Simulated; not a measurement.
# Yb2P2O8, r2SCAN: a self-consistent calculation at fixed positions

Program: an electronic-structure code (development build), plane waves with its own PAW datasets. The cell is a known structure type with other elements put in, then strained and with its atoms displaced. It was generated, and needn't be a real material.

## Input

Lengths are in Å, energies in eV and positions fractional. Keys for the starting density, mixing and convergence are left out.

```yaml
crystal:
  lattice:
    - [-3.500773, 3.412656, 2.84207]
    - [3.655778, -3.49939, 3.118494]
    - [3.54037, 3.538987, -2.941249]
  atoms:
    - { symbol: Yb, position: [0.995395, 0.991398, 0.986662] }
    - { symbol: Yb, position: [0.780628, 0.282393, 0.505915] }
    - { symbol: P, position: [0.498279, 0.529794, 0.006968] }
    - { symbol: P, position: [0.286711, 0.774542, 0.525981] }
    - { symbol: O, position: [0.499844, 0.331178, 0.155026] }
    - { symbol: O, position: [0.093648, 0.433721, 0.348003] }
    - { symbol: O, position: [0.141267, 0.312522, 0.771951] }
    - { symbol: O, position: [0.101851, 0.773021, 0.674663] }
    - { symbol: O, position: [0.235293, 0.915331, 0.330733] }
    - { symbol: O, position: [0.626501, 0.420807, 0.823995] }
    - { symbol: O, position: [0.580133, 0.902588, 0.66565] }
    - { symbol: O, position: [0.713153, 0.864706, 0.210658] }
kpoints:
  mp_grid: { grid: [4, 4, 4], shift: [0.5, 0.0, 0.5] }
magnetization:
  spin_polarized: false
scf:
  occupations: { method: fermi_dirac }
  lower_state_search: standard
hamiltonian:
  pseudopotentials: { kind: paw }
  xc: r2scan
basis:
  ecutwfc: 500
```

## Result

- Free energy: -33689.3647 eV per cell, -2807.4471 eV per atom (its zero depends on the PAW datasets)
- Energy extrapolated to zero smearing: -33689.0905 eV per cell
- Valence electrons: 106
- k-points at the start of the run: 32
- Spin: not polarised

Electrons near each atom are the smooth valence density's integral over a sphere (radii in Å: Yb 1.40, P 1.39, O 0.95). The spheres may overlap, only waves up to 11 Å⁻¹ are summed, and the values aren't ionic charges.

| Atom | Electrons |
|---|---|
| Yb 1 | 21.92 |
| Yb 2 | 22.08 |
| P 3 | 8.02 |
| P 4 | 10.40 |
| O 5 | 5.84 |
| O 6 | 5.88 |
| O 7 | 5.82 |
| O 8 | 5.98 |
| O 9 | 5.85 |
| O 10 | 5.81 |
| O 11 | 6.20 |
| O 12 | 5.81 |

Long-wave Fourier components of the smooth valence density, as its integral over the cell times exp(-iG·r), in electrons:

| h k l | d, Å | Re | Im |
|---|---|---|---|
| 0 0 1 | 5.027 | -3.59 | 3.62 |
| 1 -1 0 | 4.966 | -0.44 | -1.05 |
| 0 1 0 | 4.704 | 12.3 | -14.2 |
| 0 1 -1 | 4.588 | 14.7 | 11.8 |
| 1 0 -1 | 4.475 | 7.72 | -12.1 |
| 1 0 0 | 4.457 | 17.5 | 12.8 |
| 1 -1 -1 | 3.594 | 47.7 | -2.74 |
| 1 -1 1 | 3.474 | 46.4 | -4.25 |
| 1 1 -1 | 2.977 | 1.98 | 6.01 |
| 1 -2 0 | 2.873 | 14.7 | -7.92 |
| 0 1 1 | 2.863 | 14.1 | 8.01 |
| 1 -2 1 | 2.815 | 5.26 | 8.94 |
| 1 0 -2 | 2.788 | 10.2 | 6.24 |
| 0 1 -2 | 2.785 | 5.21 | -9.57 |

This state isn't known to be the ground state.
